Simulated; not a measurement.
# Li8F7O, r2SCAN: a self-consistent calculation at fixed positions

Program: an electronic-structure code (development build), plane waves with its own PAW datasets. The cell is a crystal's, with a point defect. It was generated, and needn't be a real material.

## Input

Lengths are in Å, energies in eV and positions fractional. Keys for the starting density, mixing and convergence are left out.

```yaml
crystal:
  lattice:
    - [0.0, 4.06457313, 4.06457313]
    - [4.06457313, 0.0, 4.06457313]
    - [4.06457313, 4.06457313, 0.0]
  atoms:
    - { symbol: Li, position: [0.0, 0.0, 0.0] }
    - { symbol: Li, position: [0.01152106, 0.01152106, 0.48847894] }
    - { symbol: Li, position: [0.01152106, 0.48847894, 0.01152106] }
    - { symbol: Li, position: [0.01152106, 0.48847894, 0.48847894] }
    - { symbol: Li, position: [0.48847894, 0.01152106, 0.01152106] }
    - { symbol: Li, position: [0.48847894, 0.01152106, 0.48847894] }
    - { symbol: Li, position: [0.48847894, 0.48847894, 0.01152106] }
    - { symbol: Li, position: [0.5, 0.5, 0.5] }
    - { symbol: F, position: [0.25, 0.25, 0.25] }
    - { symbol: F, position: [0.25, 0.25, 0.75] }
    - { symbol: F, position: [0.25, 0.75, 0.25] }
    - { symbol: F, position: [0.25, 0.75, 0.75] }
    - { symbol: F, position: [0.75, 0.25, 0.25] }
    - { symbol: F, position: [0.75, 0.25, 0.75] }
    - { symbol: F, position: [0.75, 0.75, 0.25] }
    - { symbol: O, position: [0.75, 0.75, 0.75], spin: 1.0 }
kpoints:
  mp_grid: { grid: [4, 4, 4], shift: [0.0, 0.0, 0.0] }
magnetization:
  spin_polarized: true
scf:
  occupations: { method: fermi_dirac }
hamiltonian:
  pseudopotentials: { kind: paw }
  xc: r2scan
basis:
  ecutwfc: 500
```

## Result

- Free energy: -7901.0903 eV per cell, -493.8181 eV per atom (its zero depends on the PAW datasets)
- Energy extrapolated to zero smearing: -7901.0900 eV per cell
- Valence electrons: 79
- k-points at the start of the run: 36 (the crystal's symmetry wasn't imposed)
- Spin: collinear
- Total spin moment of the cell: about 1.0 μB

Electrons near each atom are the smooth valence density's integral over a sphere (radii in Å: Li 1.40, F 0.96, O 0.95). The spheres may overlap, only waves up to 11 Å⁻¹ are summed, and the values aren't ionic charges. The spin moments are the program's own, from other spheres that don't overlap.

| Atom | Electrons | Spin moment, μB |
|---|---|---|
| Li 1 | 3.48 | 0.00 |
| Li 2 | 3.57 | 0.00 |
| Li 3 | 3.57 | 0.00 |
| Li 4 | 3.51 | 0.01 |
| Li 5 | 3.51 | 0.01 |
| Li 6 | 3.57 | 0.00 |
| Li 7 | 3.57 | 0.00 |
| Li 8 | 3.48 | 0.00 |
| F 9 | 6.80 | 0.00 |
| F 10 | 6.77 | 0.01 |
| F 11 | 6.77 | 0.01 |
| F 12 | 6.78 | 0.00 |
| F 13 | 6.78 | 0.00 |
| F 14 | 6.77 | 0.01 |
| F 15 | 6.77 | 0.01 |
| O 16 | 5.46 | 0.81 |

Long-wave Fourier components of the smooth valence density, as its integral over the cell times exp(-iG·r), in electrons:

| h k l | d, Å | Re | Im |
|---|---|---|---|
| 0 0 1 | 4.693 | 0.00 | -1.96 |
| 0 1 0 | 4.693 | 0.00 | -1.96 |
| 1 0 0 | 4.693 | 0.00 | -1.96 |
| 1 1 1 | 4.693 | 0.00 | 1.96 |
| 0 1 1 | 4.065 | 0.87 | 0.00 |
| 1 0 1 | 4.065 | 1.11 | 0.00 |
| 1 1 0 | 4.065 | 1.11 | 0.00 |
| 0 1 -1 | 2.874 | -1.13 | 0.00 |
| 1 0 -1 | 2.874 | -0.97 | 0.00 |
| 1 1 2 | 2.874 | -0.97 | 0.00 |
| 1 2 1 | 2.874 | -0.97 | 0.00 |
| 1 -1 0 | 2.874 | -0.97 | 0.00 |
| 2 1 1 | 2.874 | -1.13 | 0.00 |
| 0 1 2 | 2.451 | 0.00 | 0.67 |

This state isn't known to be the ground state.
